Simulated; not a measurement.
# Se4Pd2O10, r2SCAN: a self-consistent calculation at fixed positions

Program: an electronic-structure code (development build), plane waves with its own PAW datasets. The cell is a slab in vacuum. It was generated, and needn't be a real material.

## Input

Lengths are in Å, energies in eV and positions fractional. Keys for the starting density, mixing and convergence are left out.

```yaml
crystal:
  lattice:
    - [11.016911, 0.0, 0.0]
    - [-1.500116, 5.269696, 0.0]
    - [0.0, 0.0, 20.41140339]
  atoms:
    - { symbol: Se, position: [0.578488, 0.246022, 0.51276676] }
    - { symbol: Se, position: [0.300656, 0.650514, 0.46094981] }
    - { symbol: Se, position: [0.010697, 0.305153, 0.54941922] }
    - { symbol: Se, position: [0.84524, 0.254013, 0.42009004] }
    - { symbol: Pd, position: [0.775556, 0.754034, 0.53434754] }
    - { symbol: Pd, position: [0.079847, 0.953536, 0.43607404] }
    - { symbol: O, position: [0.674438, 0.492529, 0.48642251] }
    - { symbol: O, position: [0.213544, 0.773233, 0.48633159] }
    - { symbol: O, position: [0.886501, 0.031605, 0.57723384] }
    - { symbol: O, position: [0.402688, 0.783804, 0.5760494] }
    - { symbol: O, position: [0.638165, 0.14273, 0.58356612] }
    - { symbol: O, position: [0.951562, 0.433645, 0.49693638] }
    - { symbol: O, position: [0.460069, 0.408727, 0.54017569] }
    - { symbol: O, position: [0.390593, 0.884567, 0.41643389] }
    - { symbol: O, position: [0.115222, 0.184777, 0.51524537] }
    - { symbol: O, position: [0.765667, 0.009388, 0.4694127] }
kpoints:
  mp_grid: { grid: [2, 4, 1], shift: [0.0, 0.0, 0.0] }
magnetization:
  spin_polarized: false
scf:
  occupations: { method: fermi_dirac }
  lower_state_search: "off"
hamiltonian:
  pseudopotentials: { kind: paw }
  xc: r2scan
efield:
  axis: 3
  dipole_correction: true
basis:
  ecutwfc: 500
```

## Result

- Free energy: -41537.3599 eV per cell, -2596.0850 eV per atom (its zero depends on the PAW datasets)
- Energy extrapolated to zero smearing: -41537.1652 eV per cell
- Valence electrons: 160
- k-points at the start of the run: 6
- Spin: not polarised

Electrons near each atom are the smooth valence density's integral over a sphere (radii in Å: Se 1.40, Pd 1.40, O 0.95). The spheres may overlap, only waves up to 11 Å⁻¹ are summed, and the values aren't ionic charges.

| Atom | Electrons |
|---|---|
| Se 1 | 16.74 |
| Se 2 | 17.48 |
| Se 3 | 17.44 |
| Se 4 | 15.34 |
| Pd 5 | 17.70 |
| Pd 6 | 17.01 |
| O 7 | 6.03 |
| O 8 | 6.23 |
| O 9 | 5.70 |
| O 10 | 5.15 |
| O 11 | 5.55 |
| O 12 | 6.00 |
| O 13 | 5.44 |
| O 14 | 5.70 |
| O 15 | 5.82 |
| O 16 | 5.72 |

Long-wave Fourier components of the smooth valence density, as its integral over the cell times exp(-iG·r), in electrons:

| h k l | d, Å | Re | Im |
|---|---|---|---|
| 0 0 1 | 20.411 | -150 | -3.01 |
| 1 0 0 | 10.596 | 17.9 | 15.9 |
| 0 0 2 | 10.206 | 123 | 4.67 |
| 1 0 1 | 9.404 | -23.3 | -20.2 |
| 1 0 -1 | 9.404 | -9.18 | -9.18 |
| 1 0 2 | 7.351 | 24.9 | 21.0 |
| 1 0 -2 | 7.351 | -1.46 | 2.25 |
| 0 0 3 | 6.804 | -85.4 | -4.17 |
| 1 0 3 | 5.725 | -23.0 | -18.1 |
| 1 0 -3 | 5.725 | 12.4 | 2.79 |
| 1 -1 0 | 5.337 | -13.4 | 14.5 |
| 2 0 0 | 5.298 | -1.79 | 4.74 |
| 0 1 0 | 5.270 | 10.3 | -11.1 |
| 1 -1 1 | 5.163 | 7.83 | -5.99 |

This state isn't known to be the ground state.
